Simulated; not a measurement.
# Cr2V2O8, a composed functional: a self-consistent calculation at fixed positions

Program: an electronic-structure code (development build), plane waves with its own PAW datasets. The cell is a known structure type with other elements put in, at an estimated volume. It was generated, and needn't be a real material.

## Input

Lengths are in Å, energies in eV and positions fractional. Keys for the starting density, mixing and convergence are left out.

```yaml
crystal:
  lattice:
    - [0.0, 3.76851991, 0.0]
    - [6.14995345, -1.88425996, 0.0]
    - [1.98496369, 0.0, -6.25739254]
  atoms:
    - { symbol: Cr, position: [0.1947, 0.3894, 0.2012] }
    - { symbol: Cr, position: [0.8053, 0.6106, 0.7988] }
    - { symbol: V, position: [0.1023, 0.2046, 0.7709] }
    - { symbol: V, position: [0.8977, 0.7954, 0.2291] }
    - { symbol: O, position: [0.262, 0.524, 0.854] }
    - { symbol: O, position: [0.738, 0.476, 0.146] }
    - { symbol: O, position: [0.362, 0.724, 0.201] }
    - { symbol: O, position: [0.638, 0.276, 0.799] }
    - { symbol: O, position: [0.058, 0.116, 0.131] }
    - { symbol: O, position: [0.942, 0.884, 0.869] }
    - { symbol: O, position: [0.135, 0.27, 0.489] }
    - { symbol: O, position: [0.865, 0.73, 0.511] }
kpoints:
  mp_grid: { grid: [5, 3, 3], shift: [0.0, 0.0, 0.0] }
magnetization:
  spin_polarized: false
scf:
  occupations: { method: fermi_dirac }
  lower_state_search: "off"
hamiltonian:
  pseudopotentials: { kind: paw }
  xc: { exchange: rpw86, correlation: pbe }
basis:
  ecutwfc: 420
```

## Result

- Free energy: -17261.1317 eV per cell, -1438.4276 eV per atom (its zero depends on the PAW datasets)
- Energy extrapolated to zero smearing: -17260.8820 eV per cell
- Valence electrons: 102
- k-points at the start of the run: 23
- Spin: not polarised

Electrons near each atom are the smooth valence density's integral over a sphere (radii in Å: Cr 1.40, V 1.40, O 0.95). The spheres may overlap, only waves up to 11 Å⁻¹ are summed, and the values aren't ionic charges.

| Atom | Electrons |
|---|---|
| Cr 1 | 14.28 |
| Cr 2 | 14.28 |
| V 3 | 13.09 |
| V 4 | 13.09 |
| O 5 | 5.69 |
| O 6 | 5.69 |
| O 7 | 5.67 |
| O 8 | 5.67 |
| O 9 | 5.68 |
| O 10 | 5.68 |
| O 11 | 5.68 |
| O 12 | 5.68 |

Long-wave Fourier components of the smooth valence density, as the integral over the cell of the density times exp(-iG·r), in electrons:

| h k l | d, Å | Re | Im |
|---|---|---|---|
| 0 0 1 | 6.257 | 17.1 | 0.00 |
| 0 1 0 | 5.862 | -18.3 | 0.00 |
| 0 1 1 | 5.120 | 4.00 | 0.00 |
| 0 1 -1 | 3.750 | -12.0 | 0.00 |
| 1 0 0 | 3.588 | 30.0 | 0.00 |
| 1 -1 0 | 3.588 | 30.0 | 0.00 |
| 1 0 1 | 3.245 | -8.18 | 0.00 |
| 1 -1 -1 | 3.245 | -8.18 | 0.00 |
| 0 1 2 | 3.190 | 5.53 | 0.00 |
| 0 0 2 | 3.129 | -33.1 | 0.00 |
| 0 2 1 | 3.029 | 30.3 | 0.00 |
| 1 0 -1 | 2.995 | 10.2 | 0.00 |
| 1 -1 1 | 2.995 | 10.2 | 0.00 |
| 0 2 0 | 2.931 | -17.7 | 0.00 |

This state isn't known to be the ground state. Spin polarisation was switched off, and a magnetic state may lie much lower.
